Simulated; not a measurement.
# Sr2Au6As5, PBE: a self-consistent calculation at fixed positions

Program: an electronic-structure code (development build), plane waves with its own PAW datasets. The cell is a known structure type with other elements put in, then strained and with its atoms displaced. It was generated, and needn't be a real material.

## Input

Lengths are in Å, energies in eV and positions fractional. Keys for the starting density, mixing and convergence are left out.

```yaml
crystal:
  lattice:
    - [-0.017048, 4.553191, -0.004672]
    - [4.479885, -0.017048, 0.04042]
    - [2.11039, 2.282061, -13.623324]
  atoms:
    - { symbol: Sr, position: [0.330732, 0.301634, 0.308723] }
    - { symbol: Sr, position: [0.676987, 0.683701, 0.701627] }
    - { symbol: Au, position: [0.029609, 0.554608, 0.897115] }
    - { symbol: Au, position: [0.582956, 0.069824, 0.883009] }
    - { symbol: Au, position: [0.942697, 0.482088, 0.113772] }
    - { symbol: Au, position: [0.45364, 0.977002, 0.100911] }
    - { symbol: Au, position: [0.789494, 0.270766, 0.489931] }
    - { symbol: Au, position: [0.228343, 0.755532, 0.506663] }
    - { symbol: As, position: [0.499672, 0.512624, 0.003602] }
    - { symbol: As, position: [0.08468, 0.108197, 0.800769] }
    - { symbol: As, position: [0.853419, 0.896759, 0.219996] }
    - { symbol: As, position: [0.199604, 0.262143, 0.591003] }
    - { symbol: As, position: [0.774485, 0.819586, 0.397216] }
kpoints:
  mp_grid: { grid: [4, 4, 2], shift: [0.5, 0.0, 0.5] }
magnetization:
  spin_polarized: false
scf:
  occupations: { method: fermi_dirac }
  lower_state_search: "off"
hamiltonian:
  pseudopotentials: { kind: paw }
  xc: pbe
basis:
  ecutwfc: 420
```

## Result

- Free energy: -110268.3070 eV per cell, -8482.1775 eV per atom (its zero depends on the PAW datasets)
- Energy extrapolated to zero smearing: -110268.2303 eV per cell
- Valence electrons: 209
- k-points at the start of the run: 16
- Spin: not polarised

Electrons near each atom are the smooth valence density's integral over a sphere (radii in Å: Sr 1.40, Au 1.40, As 1.40). The spheres may overlap, only waves up to 11 Å⁻¹ are summed, and the values aren't ionic charges.

| Atom | Electrons |
|---|---|
| Sr 1 | 8.05 |
| Sr 2 | 8.01 |
| Au 3 | 17.92 |
| Au 4 | 17.96 |
| Au 5 | 17.86 |
| Au 6 | 17.87 |
| Au 7 | 17.98 |
| Au 8 | 18.01 |
| As 9 | 14.13 |
| As 10 | 14.23 |
| As 11 | 14.15 |
| As 12 | 14.24 |
| As 13 | 14.21 |

Long-wave Fourier components of the smooth valence density, as its integral over the cell times exp(-iG·r), in electrons:

| h k l | d, Å | Re | Im |
|---|---|---|---|
| 0 0 1 | 13.639 | 12.2 | -1.43 |
| 0 0 2 | 6.820 | 34.6 | 4.95 |
| 0 0 3 | 4.546 | -44.6 | 0.37 |
| 1 0 1 | 4.492 | 2.35 | 8.04 |
| 1 0 0 | 4.489 | 12.5 | 9.49 |
| 0 1 0 | 4.433 | 4.59 | -1.47 |
| 0 1 1 | 4.407 | 7.89 | -1.29 |
| 1 0 2 | 4.074 | -28.3 | -3.71 |
| 1 0 -1 | 4.068 | -31.1 | 0.94 |
| 0 1 -1 | 4.047 | -23.8 | 4.06 |
| 0 1 2 | 3.990 | -26.7 | 7.74 |
| 1 0 3 | 3.499 | -14.4 | 5.01 |
| 0 1 -2 | 3.493 | -21.0 | -8.48 |
| 1 0 -2 | 3.492 | -0.13 | -9.27 |

This state isn't known to be the ground state.
